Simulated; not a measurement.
# BaCs2NiPb5, r2SCAN: a self-consistent calculation at fixed positions

Program: an electronic-structure code (development build), plane waves with its own PAW datasets. The cell is a known structure type with other elements put in, at an estimated volume. It was generated, and needn't be a real material.

## Input

Lengths are in Å, energies in eV and positions fractional. Keys for the starting density, mixing and convergence are left out.

```yaml
crystal:
  lattice:
    - [0.0, 7.392503, 0.0]
    - [4.789335, 0.0, 0.0]
    - [2.394668, 3.696251, -7.272964]
  atoms:
    - { symbol: Ba, position: [0.0, 0.0, 0.0] }
    - { symbol: Cs, position: [0.7025, 0.2025, 0.595] }
    - { symbol: Cs, position: [0.2975, 0.7975, 0.405] }
    - { symbol: Ni, position: [0.5, 0.5, 0.0] }
    - { symbol: Pb, position: [0.115, 0.354, 0.292] }
    - { symbol: Pb, position: [0.593, 0.354, 0.292] }
    - { symbol: Pb, position: [0.885, 0.646, 0.708] }
    - { symbol: Pb, position: [0.407, 0.646, 0.708] }
    - { symbol: Pb, position: [0.5, 0.0, 0.0] }
kpoints:
  mp_grid: { grid: [3, 4, 3], shift: [0.0, 0.5, 0.5] }
magnetization:
  spin_polarized: false
scf:
  occupations: { method: methfessel_paxton, width: 0.0328 }
  lower_state_search: "off"
hamiltonian:
  pseudopotentials: { kind: paw }
  xc: r2scan
basis:
  ecutwfc: 500
```

## Result

- Free energy: -82779.1397 eV per cell, -9197.6822 eV per atom (its zero depends on the PAW datasets)
- Energy extrapolated to zero smearing: -82779.1400 eV per cell
- Valence electrons: 116
- k-points at the start of the run: 12
- Spin: not polarised

Electrons near each atom are the smooth valence density's integral over a sphere (radii in Å: Ba 1.40, Cs 1.40, Ni 1.38, Pb 1.40). The spheres may overlap, only waves up to 11 Å⁻¹ are summed, and the values aren't ionic charges.

| Atom | Electrons |
|---|---|
| Ba 1 | 7.36 |
| Cs 2 | 6.99 |
| Cs 3 | 6.99 |
| Ni 4 | 17.89 |
| Pb 5 | 12.15 |
| Pb 6 | 12.15 |
| Pb 7 | 12.15 |
| Pb 8 | 12.15 |
| Pb 9 | 12.30 |

Long-wave Fourier components of the smooth valence density, as its integral over the cell times exp(-iG·r), in electrons:

| h k l | d, Å | Re | Im |
|---|---|---|---|
| 0 0 1 | 7.273 | 12.4 | 0.00 |
| 1 0 0 | 6.590 | -27.4 | 0.00 |
| 1 0 1 | 6.590 | -27.4 | 0.00 |
| 0 1 0 | 4.549 | -21.7 | 0.00 |
| 0 1 1 | 4.549 | -21.7 | 0.00 |
| 1 0 2 | 4.054 | -10.0 | 0.00 |
| 1 0 -1 | 4.054 | -10.0 | 0.00 |
| 1 -1 0 | 4.019 | 4.18 | 0.00 |
| 1 1 1 | 4.019 | 4.18 | 0.00 |
| 2 0 1 | 3.696 | 1.14 | 0.00 |
| 0 0 2 | 3.636 | 0.49 | 0.00 |
| 1 -1 1 | 3.518 | 16.2 | 0.00 |
| 1 1 0 | 3.518 | 16.2 | 0.00 |
| 1 1 2 | 3.518 | 16.2 | 0.00 |

This state isn't known to be the ground state.
